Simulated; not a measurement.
# Ag4N4Mn11, r2SCAN: a self-consistent calculation at fixed positions

Program: an electronic-structure code (development build), plane waves with its own PAW datasets. The cell is a crystal's, with a point defect. It was generated, and needn't be a real material.

## Input

Lengths are in Å, energies in eV and positions fractional. Keys for the starting density, mixing and convergence are left out.

```yaml
crystal:
  lattice:
    - [8.289038, 4.078444, 0.049094]
    - [0.000198, 8.156492, -0.070265]
    - [0.042113, -0.035132, 4.142388]
  atoms:
    - { symbol: Ag, position: [0.000939, 0.000492, 0.004691] }
    - { symbol: Ag, position: [0.002447, 0.50125, 0.998135] }
    - { symbol: Ag, position: [0.4978, 0.249291, 0.007387] }
    - { symbol: Ag, position: [0.502228, 0.751351, 5.8e-05] }
    - { symbol: "N", position: [0.249071, 0.130278, 0.494527] }
    - { symbol: "N", position: [0.243343, 0.629269, 0.499894] }
    - { symbol: "N", position: [0.747482, 0.380306, 0.499827] }
    - { symbol: "N", position: [0.752584, 0.879489, 0.500449] }
    - { symbol: Mn, position: [0.996969, 0.251868, 0.506955] }
    - { symbol: Mn, position: [0.999279, 0.750013, 0.490837] }
    - { symbol: Mn, position: [0.496719, 0.002356, 0.494807] }
    - { symbol: Mn, position: [0.497951, 0.506459, 0.506222] }
    - { symbol: Mn, position: [0.249913, 0.377166, 0.505514] }
    - { symbol: Mn, position: [0.249384, 0.876571, 0.499936] }
    - { symbol: Mn, position: [0.747725, 0.621586, 0.498742] }
    - { symbol: Mn, position: [0.25296, 0.127294, 0.999694] }
    - { symbol: Mn, position: [0.247059, 0.62917, 0.000913] }
    - { symbol: Mn, position: [0.749888, 0.373534, 0.992751] }
    - { symbol: Mn, position: [0.7451, 0.88159, 0.994581] }
kpoints:
  mp_grid: { grid: [2, 3, 4], shift: [0.5, 0.0, 0.0] }
magnetization:
  spin_polarized: false
scf:
  occupations: { method: fermi_dirac }
  lower_state_search: "off"
hamiltonian:
  pseudopotentials: { kind: paw }
  xc: r2scan
basis:
  ecutwfc: 500
```

## Result

- Free energy: -74881.1934 eV per cell, -3941.1154 eV per atom (its zero depends on the PAW datasets)
- Energy extrapolated to zero smearing: -74880.5867 eV per cell
- Valence electrons: 261
- k-points at the start of the run: 12
- Spin: not polarised

Electrons near each atom are the smooth valence density's integral over a sphere (radii in Å: Ag 1.40, N 1.02, Mn 1.40). The spheres may overlap, only waves up to 11 Å⁻¹ are summed, and the values aren't ionic charges.

| Atom | Electrons |
|---|---|
| Ag 1 | 18.05 |
| Ag 2 | 18.10 |
| Ag 3 | 18.05 |
| Ag 4 | 18.11 |
| N 5 | 4.93 |
| N 6 | 4.93 |
| N 7 | 4.84 |
| N 8 | 4.78 |
| Mn 9 | 14.35 |
| Mn 10 | 14.44 |
| Mn 11 | 14.36 |
| Mn 12 | 14.34 |
| Mn 13 | 14.50 |
| Mn 14 | 14.43 |
| Mn 15 | 14.48 |
| Mn 16 | 14.41 |
| Mn 17 | 14.41 |
| Mn 18 | 14.34 |
| Mn 19 | 14.33 |

Long-wave Fourier components of the smooth valence density, as its integral over the cell times exp(-iG·r), in electrons:

| h k l | d, Å | Re | Im |
|---|---|---|---|
| 1 0 0 | 8.288 | -0.36 | -14.6 |
| 1 1 0 | 7.319 | -10.2 | -9.66 |
| 0 1 0 | 7.317 | -9.44 | 9.71 |
| 2 1 0 | 4.575 | 11.4 | -6.71 |
| 1 -1 0 | 4.574 | 7.53 | -8.56 |
| 2 0 0 | 4.144 | 8.19 | -0.85 |
| 0 0 1 | 4.141 | 8.15 | 0.05 |
| 1 2 0 | 4.078 | -15.9 | 2.52 |
| 1 0 1 | 3.735 | -1.06 | 11.4 |
| 1 0 -1 | 3.675 | 0.23 | 11.0 |
| 2 2 0 | 3.659 | -0.74 | -13.1 |
| 0 2 0 | 3.658 | 0.82 | 10.3 |
| 0 1 -1 | 3.642 | 8.20 | -6.69 |
| 1 1 -1 | 3.614 | 5.53 | 8.88 |

This state isn't known to be the ground state.
